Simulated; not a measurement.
# LaNi5, PBE: a self-consistent calculation at fixed positions

Program: an electronic-structure code (development build), plane waves with its own PAW datasets. The cell is disordered. It was generated, and needn't be a real material.

## Input

Lengths are in Å, energies in eV and positions fractional. Keys for the starting density, mixing and convergence are left out.

```yaml
crystal:
  lattice:
    - [4.255486, 0.781561, -0.615771]
    - [0.008642, 4.927794, 0.185109]
    - [1.152082, -0.224124, 4.479973]
  atoms:
    - { symbol: La, position: [0.565439, 0.618671, 0.814717] }
    - { symbol: Ni, position: [0.556411, 0.290444, 0.278042] }
    - { symbol: Ni, position: [0.378596, 0.885249, 0.335571] }
    - { symbol: Ni, position: [0.141928, 0.307792, 0.627563] }
    - { symbol: Ni, position: [0.873317, 0.924401, 0.440589] }
    - { symbol: Ni, position: [0.052275, 0.504888, 0.179603] }
kpoints:
  mp_grid: { grid: [4, 4, 4], shift: [0.5, 0.0, 0.5] }
magnetization:
  spin_polarized: false
scf:
  occupations: { method: fermi_dirac }
  lower_state_search: "off"
hamiltonian:
  pseudopotentials: { kind: paw }
  xc: pbe
basis:
  ecutwfc: 420
```

## Result

- Free energy: -35446.8720 eV per cell, -5907.8120 eV per atom (its zero depends on the PAW datasets)
- Energy extrapolated to zero smearing: -35446.7244 eV per cell
- Valence electrons: 101
- k-points at the start of the run: 32
- Spin: not polarised

Electrons near each atom are the smooth valence density's integral over a sphere (radii in Å: La 1.40, Ni 1.38). The spheres may overlap, only waves up to 11 Å⁻¹ are summed, and the values aren't ionic charges.

| Atom | Electrons |
|---|---|
| La 1 | 8.46 |
| Ni 2 | 17.85 |
| Ni 3 | 17.91 |
| Ni 4 | 17.63 |
| Ni 5 | 17.84 |
| Ni 6 | 17.69 |

Long-wave Fourier components of the smooth valence density, as its integral over the cell times exp(-iG·r), in electrons:

| h k l | d, Å | Re | Im |
|---|---|---|---|
| 0 1 0 | 4.853 | -4.76 | -7.19 |
| 0 0 1 | 4.607 | -27.1 | -31.6 |
| 1 0 0 | 4.281 | 3.63 | -8.77 |
| 1 1 0 | 3.536 | -14.1 | 7.27 |
| 0 1 -1 | 3.391 | -24.6 | 6.64 |
| 1 0 1 | 3.307 | -1.55 | 9.81 |
| 0 1 1 | 3.294 | -16.6 | -2.03 |
| 1 0 -1 | 2.989 | -5.67 | -7.63 |
| 1 -1 0 | 2.961 | -4.36 | 7.22 |
| 1 1 1 | 2.893 | 14.1 | -7.82 |
| 1 1 -1 | 2.725 | -14.0 | 1.15 |
| 1 -1 1 | 2.596 | -29.5 | 18.9 |
| 0 2 0 | 2.426 | 1.31 | 32.3 |
| 1 -1 -1 | 2.397 | 3.44 | -30.7 |

This state isn't known to be the ground state.
